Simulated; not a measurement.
# PbTiO3, a composed functional: a self-consistent calculation at fixed positions

Program: an electronic-structure code (development build), plane waves with its own PAW datasets. The cell matches entry 9011191 of the Crystallography Open Database, at 0.993 times its volume per atom.

## Input

Lengths are in Å, energies in eV and positions fractional. Keys for the starting density, mixing and convergence are left out.

```yaml
crystal:
  lattice:
    - [3.88950736, 0.0, 0.0]
    - [0.0, 3.88950736, 0.0]
    - [0.0, 0.0, 4.15685488]
  atoms:
    - { symbol: Pb, position: [0.0, 0.0, 0.0] }
    - { symbol: Ti, position: [0.5, 0.5, 0.541], spin: 1.0 }
    - { symbol: O, position: [0.5, 0.5, 0.1148] }
    - { symbol: O, position: [0.5, 0.0, 0.6208] }
    - { symbol: O, position: [0.0, 0.5, 0.6208] }
kpoints:
  mp_grid: { grid: [3, 3, 3], shift: [0, 0, 0] }
magnetization:
  spin_polarized: true
scf:
  occupations: { method: fermi_dirac }
hamiltonian:
  pseudopotentials: { kind: paw }
  xc: { exchange: pbe, correlation: pbe, exx: { coeff: 0.262 } }
basis:
  ecutwfc: 420
```

## Result

The hybrid ran on the mesh above. Its free energy and density were then corrected to a 5×5×4 mesh, by adding the change that a PBE run showed between the two meshes.

- Free energy: -16112.4000 eV per cell, -3222.4800 eV per atom (its zero depends on the PAW datasets)
- Valence electrons: 44
- k-points at the start of the run: 6
- Spin: collinear, with every site's spin moment under 0.01 μB

Electrons near each atom are the smooth valence density's integral over a sphere (radii in Å: Pb 1.40, Ti 1.40, O 0.95). The spheres may overlap, only waves up to 11 Å⁻¹ are summed, and the values aren't ionic charges.

| Atom | Electrons |
|---|---|
| Pb 1 | 11.81 |
| Ti 2 | 11.96 |
| O 3 | 5.74 |
| O 4 | 5.76 |
| O 5 | 5.76 |

Long-wave Fourier components of the smooth valence density, as its integral over the cell times exp(-iG·r), in electrons:

| h k l | d, Å | Re | Im |
|---|---|---|---|
| 0 0 1 | 4.157 | -2.48 | 5.91 |
| 0 1 0 | 3.889 | -4.29 | 0.00 |
| 1 0 0 | 3.889 | -4.29 | 0.00 |
| 0 1 1 | 2.840 | 10.3 | 1.14 |
| 0 1 -1 | 2.840 | 10.3 | -1.14 |
| 1 0 1 | 2.840 | 10.3 | 1.14 |
| 1 0 -1 | 2.840 | 10.3 | -1.14 |
| 1 1 0 | 2.750 | 9.11 | 0.00 |
| 1 -1 0 | 2.750 | 9.11 | 0.00 |
| 1 1 1 | 2.294 | 7.96 | -6.02 |
| 1 1 -1 | 2.294 | 7.96 | 6.02 |
| 1 -1 1 | 2.294 | 7.96 | -6.02 |
| 1 -1 -1 | 2.294 | 7.96 | 6.02 |
| 0 0 2 | 2.078 | 9.62 | -12.1 |

This state isn't known to be the ground state.
